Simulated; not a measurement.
# PrAs2Ni2, r2SCAN: a self-consistent calculation at fixed positions

Program: an electronic-structure code (development build), plane waves with its own PAW datasets. The cell is a known structure type with other elements put in, at an estimated volume. It was generated, and needn't be a real material.

## Input

Lengths are in Å, energies in eV and positions fractional. Keys for the starting density, mixing and convergence are left out.

```yaml
crystal:
  lattice:
    - [0.0, 4.04082353, 0.0]
    - [4.04082353, 0.0, 0.0]
    - [2.02041176, 2.02041176, -4.84909112]
  atoms:
    - { symbol: Pr, position: [0.0, 0.0, 0.0] }
    - { symbol: As, position: [0.375, 0.375, 0.25] }
    - { symbol: As, position: [0.625, 0.625, 0.75] }
    - { symbol: Ni, position: [0.75, 0.25, 0.5] }
    - { symbol: Ni, position: [0.25, 0.75, 0.5] }
kpoints:
  mp_grid: { grid: [5, 5, 4], shift: [0.5, 0.5, 0.0] }
magnetization:
  spin_polarized: false
scf:
  occupations: { method: fermi_dirac, width: 0.0181 }
  lower_state_search: standard
hamiltonian:
  pseudopotentials: { kind: paw }
  xc: r2scan
basis:
  ecutwfc: 500
```

## Result

- Free energy: -28371.2247 eV per cell, -5674.2449 eV per atom (its zero depends on the PAW datasets)
- Energy extrapolated to zero smearing: -28371.2161 eV per cell
- Valence electrons: 79
- k-points at the start of the run: 33
- Spin: not polarised

Electrons near each atom are the smooth valence density's integral over a sphere (radii in Å: Pr 1.40, As 1.40, Ni 1.38). The spheres may overlap, only waves up to 11 Å⁻¹ are summed, and the values aren't ionic charges.

| Atom | Electrons |
|---|---|
| Pr 1 | 10.48 |
| As 2 | 14.50 |
| As 3 | 14.50 |
| Ni 4 | 17.94 |
| Ni 5 | 17.94 |

Long-wave Fourier components of the smooth valence density, as its integral over the cell times exp(-iG·r), in electrons:

| h k l | d, Å | Re | Im |
|---|---|---|---|
| 0 0 1 | 4.849 | -23.0 | 0.00 |
| 0 1 0 | 3.730 | -8.82 | 0.00 |
| 1 0 0 | 3.730 | -8.82 | 0.00 |
| 0 1 1 | 3.730 | -8.82 | 0.00 |
| 1 0 1 | 3.730 | -8.82 | 0.00 |
| 1 1 1 | 2.857 | -2.12 | 0.00 |
| 1 -1 0 | 2.857 | -2.12 | 0.00 |
| 0 1 -1 | 2.524 | 16.7 | 0.00 |
| 1 0 -1 | 2.524 | 16.7 | 0.00 |
| 0 1 2 | 2.524 | 16.7 | 0.00 |
| 1 0 2 | 2.524 | 16.7 | 0.00 |
| 1 1 0 | 2.462 | 28.5 | 0.00 |
| 1 1 2 | 2.462 | 28.5 | 0.00 |
| 1 -1 1 | 2.462 | 28.5 | 0.00 |

This state isn't known to be the ground state.
